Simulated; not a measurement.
# Tb3Ag3Ge3, a composed functional: a self-consistent calculation at fixed positions

Program: an electronic-structure code (development build), plane waves with its own PAW datasets. The cell is a known structure type with other elements put in, at an estimated volume. It was generated, and needn't be a real material.

## Input

Lengths are in Å, energies in eV and positions fractional. Keys for the starting density, mixing and convergence are left out.

```yaml
crystal:
  lattice:
    - [7.141224, 0.0, 0.0]
    - [-3.570612, 6.184482, 0.0]
    - [0.0, 0.0, 4.218907]
  atoms:
    - { symbol: Tb, position: [0.5828, 0.0, 0.0] }
    - { symbol: Tb, position: [0.4172, 0.4172, 0.0] }
    - { symbol: Tb, position: [0.0, 0.5828, 0.0] }
    - { symbol: Ag, position: [0.3333, 0.6667, 0.5] }
    - { symbol: Ag, position: [0.6667, 0.3333, 0.5] }
    - { symbol: Ag, position: [0.0, 0.0, 0.0] }
    - { symbol: Ge, position: [0.2459, 0.0, 0.5] }
    - { symbol: Ge, position: [0.7541, 0.7541, 0.5] }
    - { symbol: Ge, position: [0.0, 0.2459, 0.5] }
kpoints:
  mp_grid: { grid: [3, 3, 4], shift: [0.0, 0.0, 0.5] }
magnetization:
  spin_polarized: false
scf:
  occupations: { method: fermi_dirac, width: 0.0228 }
  lower_state_search: "off"
hamiltonian:
  pseudopotentials: { kind: paw }
  xc: { exchange: { pbe: 0.23, b88: 0.77 }, correlation: lyp }
basis:
  ecutwfc: 420
```

## Result

- Free energy: -65575.9835 eV per cell, -7286.2204 eV per atom (its zero depends on the PAW datasets)
- Energy extrapolated to zero smearing: -65575.9457 eV per cell
- Valence electrons: 156
- k-points at the start of the run: 8
- Spin: not polarised

Electrons near each atom are the smooth valence density's integral over a sphere (radii in Å: Tb 1.40, Ag 1.40, Ge 1.40). The spheres may overlap, only waves up to 11 Å⁻¹ are summed, and the values aren't ionic charges.

| Atom | Electrons |
|---|---|
| Tb 1 | 16.91 |
| Tb 2 | 16.92 |
| Tb 3 | 16.91 |
| Ag 4 | 18.30 |
| Ag 5 | 18.30 |
| Ag 6 | 18.27 |
| Ge 7 | 12.96 |
| Ge 8 | 12.95 |
| Ge 9 | 12.96 |

Long-wave Fourier components of the smooth valence density, as its integral over the cell times exp(-iG·r), in electrons:

| h k l | d, Å | Re | Im |
|---|---|---|---|
| 0 1 0 | 6.184 | 1.15 | -0.01 |
| 1 0 0 | 6.184 | 1.15 | -0.01 |
| 1 -1 0 | 6.184 | 1.13 | 0.00 |
| 0 0 1 | 4.219 | -6.34 | 0.00 |
| 1 1 0 | 3.571 | 16.1 | 3.63 |
| 1 -2 0 | 3.571 | 16.1 | 3.63 |
| 2 -1 0 | 3.571 | 16.1 | -3.63 |
| 0 1 1 | 3.485 | 7.32 | 0.00 |
| 0 1 -1 | 3.485 | 7.32 | 0.00 |
| 1 0 1 | 3.485 | 7.32 | 0.00 |
| 1 0 -1 | 3.485 | 7.32 | 0.00 |
| 1 -1 1 | 3.485 | 7.34 | 0.00 |
| 1 -1 -1 | 3.485 | 7.34 | 0.00 |
| 0 2 0 | 3.092 | 14.0 | 0.02 |

A later search on this cell and these settings reached a state 19 meV per atom lower, so the state above isn't the ground state.
